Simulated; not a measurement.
# ErTl2Ag2S4, PBE: a self-consistent calculation at fixed positions

Program: an electronic-structure code (development build), plane waves with its own PAW datasets. The cell is a known structure type with other elements put in, at an estimated volume. It was generated, and needn't be a real material.

## Input

Lengths are in Å, energies in eV and positions fractional. Keys for the starting density, mixing and convergence are left out.

```yaml
crystal:
  lattice:
    - [0.0, 4.07264212, 0.0]
    - [6.97623324, -2.03632155, 0.0]
    - [-1.44850724, 2.03632155, -7.25616972]
  atoms:
    - { symbol: Er, position: [0.0, 0.0, 0.0] }
    - { symbol: Tl, position: [0.37149, 0.45226, 0.70928] }
    - { symbol: Tl, position: [0.62851, 0.54774, 0.29072] }
    - { symbol: Ag, position: [0.31027, 0.98949, 0.36895] }
    - { symbol: Ag, position: [0.68973, 0.01051, 0.63105] }
    - { symbol: S, position: [0.07178, 0.78886, 0.6453] }
    - { symbol: S, position: [0.92822, 0.21114, 0.3547] }
    - { symbol: S, position: [0.65566, 0.24922, 0.9379] }
    - { symbol: S, position: [0.34434, 0.75078, 0.0621] }
kpoints:
  mp_grid: { grid: [5, 3, 3], shift: [0.5, 0.0, 0.0] }
magnetization:
  spin_polarized: true
scf:
  occupations: { method: fermi_dirac }
hamiltonian:
  pseudopotentials: { kind: paw }
  xc: pbe
basis:
  ecutwfc: 420
```

## Result

- Free energy: -53770.7322 eV per cell, -5974.5258 eV per atom (its zero depends on the PAW datasets)
- Energy extrapolated to zero smearing: -53770.6374 eV per cell
- Valence electrons: 110
- k-points at the start of the run: 23
- Spin: collinear
- Total spin moment of the cell: about 2.9 μB

Electrons near each atom are the smooth valence density's integral over a sphere (radii in Å: Er 1.40, Tl 1.40, Ag 1.40, S 1.32). The spheres may overlap, only waves up to 11 Å⁻¹ are summed, and the values aren't ionic charges. The spin moments are the program's own, from other spheres that don't overlap.

| Atom | Electrons | Spin moment, μB |
|---|---|---|
| Er 1 | 19.87 | 2.73 |
| Tl 2 | 11.15 | 0.00 |
| Tl 3 | 11.15 | 0.00 |
| Ag 4 | 18.11 | 0.01 |
| Ag 5 | 18.11 | 0.01 |
| S 6 | 5.27 | 0.02 |
| S 7 | 5.27 | 0.02 |
| S 8 | 5.30 | 0.02 |
| S 9 | 5.30 | 0.02 |

Long-wave Fourier components of the smooth valence density, as its integral over the cell times exp(-iG·r), in electrons:

| h k l | d, Å | Re | Im |
|---|---|---|---|
| 0 0 1 | 7.256 | -6.26 | 0.00 |
| 0 1 0 | 6.841 | 35.5 | 0.00 |
| 0 1 -1 | 5.549 | -3.87 | 0.00 |
| 0 1 1 | 4.553 | 3.61 | 0.00 |
| 1 0 0 | 3.823 | -3.69 | 0.00 |
| 1 -1 1 | 3.823 | -3.69 | 0.00 |
| 1 0 1 | 3.718 | 11.1 | 0.00 |
| 1 -1 0 | 3.718 | 11.1 | 0.00 |
| 0 0 2 | 3.628 | 2.87 | 0.00 |
| 0 1 -2 | 3.502 | 19.9 | 0.00 |
| 0 2 0 | 3.421 | 43.6 | 0.00 |
| 0 2 -1 | 3.358 | -0.41 | 0.00 |
| 1 0 -1 | 3.124 | 25.3 | 0.00 |
| 1 -1 2 | 3.124 | 25.3 | 0.00 |

This state isn't known to be the ground state. An open f shell has many self-consistent states, and a run often ends in a higher one.
